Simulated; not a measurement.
# Ti2P4, a composed functional: a self-consistent calculation at fixed positions

Program: an electronic-structure code (development build), plane waves with its own PAW datasets. The cell is a known structure type with other elements put in, at an estimated volume. It was generated, and needn't be a real material.

## Input

Lengths are in Å, energies in eV and positions fractional. Keys for the starting density, mixing and convergence are left out.

```yaml
crystal:
  lattice:
    - [3.23943254, 2.85806512, 0.0]
    - [3.23943254, -2.85806512, 0.0]
    - [2.83363672, 0.0, -4.98405478]
  atoms:
    - { symbol: Ti, position: [0.5, 0.0, 0.0] }
    - { symbol: Ti, position: [0.0, 0.5, 0.5] }
    - { symbol: P, position: [0.3148, 0.0842, 0.6639] }
    - { symbol: P, position: [0.9158, 0.6852, 0.8361] }
    - { symbol: P, position: [0.6852, 0.9158, 0.3361] }
    - { symbol: P, position: [0.0842, 0.3148, 0.1639] }
kpoints:
  mp_grid: { grid: [5, 5, 4], shift: [0.5, 0.5, 0.5] }
magnetization:
  spin_polarized: false
scf:
  occupations: { method: methfessel_paxton, width: 0.0827 }
  lower_state_search: "off"
hamiltonian:
  pseudopotentials: { kind: paw }
  xc:
    exchange: { pbe: { weight: 1.0, kappa: 0.657, mu: 0.2011 } }
    correlation: pbesol
basis:
  ecutwfc: 420
```

## Result

- Free energy: -8005.8182 eV per cell, -1334.3030 eV per atom (its zero depends on the PAW datasets)
- Energy extrapolated to zero smearing: -8005.8174 eV per cell
- Valence electrons: 44
- k-points at the start of the run: 30
- Spin: not polarised

Electrons near each atom are the smooth valence density's integral over a sphere (radii in Å: Ti 1.40, P 1.39). The spheres may overlap, only waves up to 11 Å⁻¹ are summed, and the values aren't ionic charges.

| Atom | Electrons |
|---|---|
| Ti 1 | 11.60 |
| Ti 2 | 11.60 |
| P 3 | 5.06 |
| P 4 | 5.06 |
| P 5 | 5.06 |
| P 6 | 5.06 |

Long-wave Fourier components of the smooth valence density, as its integral over the cell times exp(-iG·r), in electrons:

| h k l | d, Å | Re | Im |
|---|---|---|---|
| 0 1 0 | 4.012 | 2.66 | 0.00 |
| 1 0 0 | 4.012 | 2.66 | 0.00 |
| 0 1 1 | 3.858 | 12.0 | 0.00 |
| 1 0 1 | 3.858 | -12.0 | 0.00 |
| 1 -1 0 | 2.858 | -13.1 | 0.00 |
| 1 1 0 | 2.816 | -19.4 | 0.00 |
| 0 1 -1 | 2.696 | 12.7 | 0.00 |
| 1 0 -1 | 2.696 | -12.7 | 0.00 |
| 1 1 2 | 2.615 | -13.6 | 0.00 |
| 0 1 2 | 2.559 | -3.49 | 0.00 |
| 1 0 2 | 2.559 | -3.49 | 0.00 |
| 0 0 2 | 2.492 | 10.1 | 0.00 |
| 1 -1 1 | 2.479 | 3.55 | 0.00 |
| 1 -1 -1 | 2.479 | -3.55 | 0.00 |

This state isn't known to be the ground state.
